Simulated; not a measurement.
# Cs2I6Pt, r2SCAN: a self-consistent calculation at fixed positions

Program: an electronic-structure code (development build), plane waves with its own PAW datasets. The cell is a known structure type with other elements put in, at an estimated volume, with no exact symmetry. It was generated, and needn't be a real material.

## Input

Lengths are in Å, energies in eV and positions fractional. Keys for the starting density, mixing and convergence are left out.

```yaml
crystal:
  lattice:
    - [0.00862854, 5.81324658, 5.73499956]
    - [5.6837382, -0.00351642, 5.74714453]
    - [5.70091707, 5.84257143, -0.0206953]
  atoms:
    - { symbol: Cs, position: [0.218889, 0.242551, 0.244983] }
    - { symbol: Cs, position: [0.705817, 0.776001, 0.763757] }
    - { symbol: I, position: [0.26188, 0.157024, 0.762186] }
    - { symbol: I, position: [0.73127, 0.729119, 0.285096] }
    - { symbol: I, position: [0.783343, 0.204025, 0.251777] }
    - { symbol: I, position: [0.210927, 0.735433, 0.743847] }
    - { symbol: I, position: [0.265359, 0.72143, 0.258824] }
    - { symbol: I, position: [0.71991, 0.240675, 0.783407] }
    - { symbol: Pt, position: [0.980135, 0.988736, 0.024298] }
kpoints:
  mp_grid: { grid: [3, 3, 3], shift: [0.0, 0.0, 0.0] }
magnetization:
  spin_polarized: false
scf:
  occupations: { method: fermi_dirac }
  lower_state_search: "off"
hamiltonian:
  pseudopotentials: { kind: paw }
  xc: r2scan
basis:
  ecutwfc: 500
```

## Result

- Free energy: -69084.1830 eV per cell, -7676.0203 eV per atom (its zero depends on the PAW datasets)
- Energy extrapolated to zero smearing: -69084.1545 eV per cell
- Valence electrons: 138
- k-points at the start of the run: 14
- Spin: not polarised

Electrons near each atom are the smooth valence density's integral over a sphere (radii in Å: Cs 1.40, I 1.40, Pt 1.40). The spheres may overlap, only waves up to 11 Å⁻¹ are summed, and the values aren't ionic charges.

| Atom | Electrons |
|---|---|
| Cs 1 | 6.68 |
| Cs 2 | 6.69 |
| I 3 | 15.11 |
| I 4 | 15.05 |
| I 5 | 15.14 |
| I 6 | 15.03 |
| I 7 | 15.02 |
| I 8 | 15.03 |
| Pt 9 | 16.76 |

Long-wave Fourier components of the smooth valence density, as the integral over the cell of the density times exp(-iG·r), in electrons:

| h k l | d, Å | Re | Im |
|---|---|---|---|
| 0 0 1 | 6.671 | 16.1 | -2.43 |
| 0 1 0 | 6.645 | 24.9 | 3.87 |
| 1 1 1 | 6.640 | 15.6 | 0.85 |
| 1 0 0 | 6.627 | 15.0 | 1.69 |
| 1 0 1 | 5.830 | 30.9 | -3.36 |
| 1 1 0 | 5.751 | 32.4 | 0.78 |
| 0 1 1 | 5.688 | 30.2 | -0.72 |
| 0 1 -1 | 4.106 | 0.96 | -11.3 |
| 2 1 1 | 4.083 | -4.51 | 3.15 |
| 1 1 2 | 4.080 | -2.44 | -1.67 |
| 1 -1 0 | 4.062 | -3.25 | 1.54 |
| 1 0 -1 | 4.047 | -3.12 | 6.15 |
| 1 2 1 | 4.041 | 5.09 | -16.5 |
| 1 0 2 | 3.513 | 3.94 | -2.24 |

This state isn't known to be the ground state.
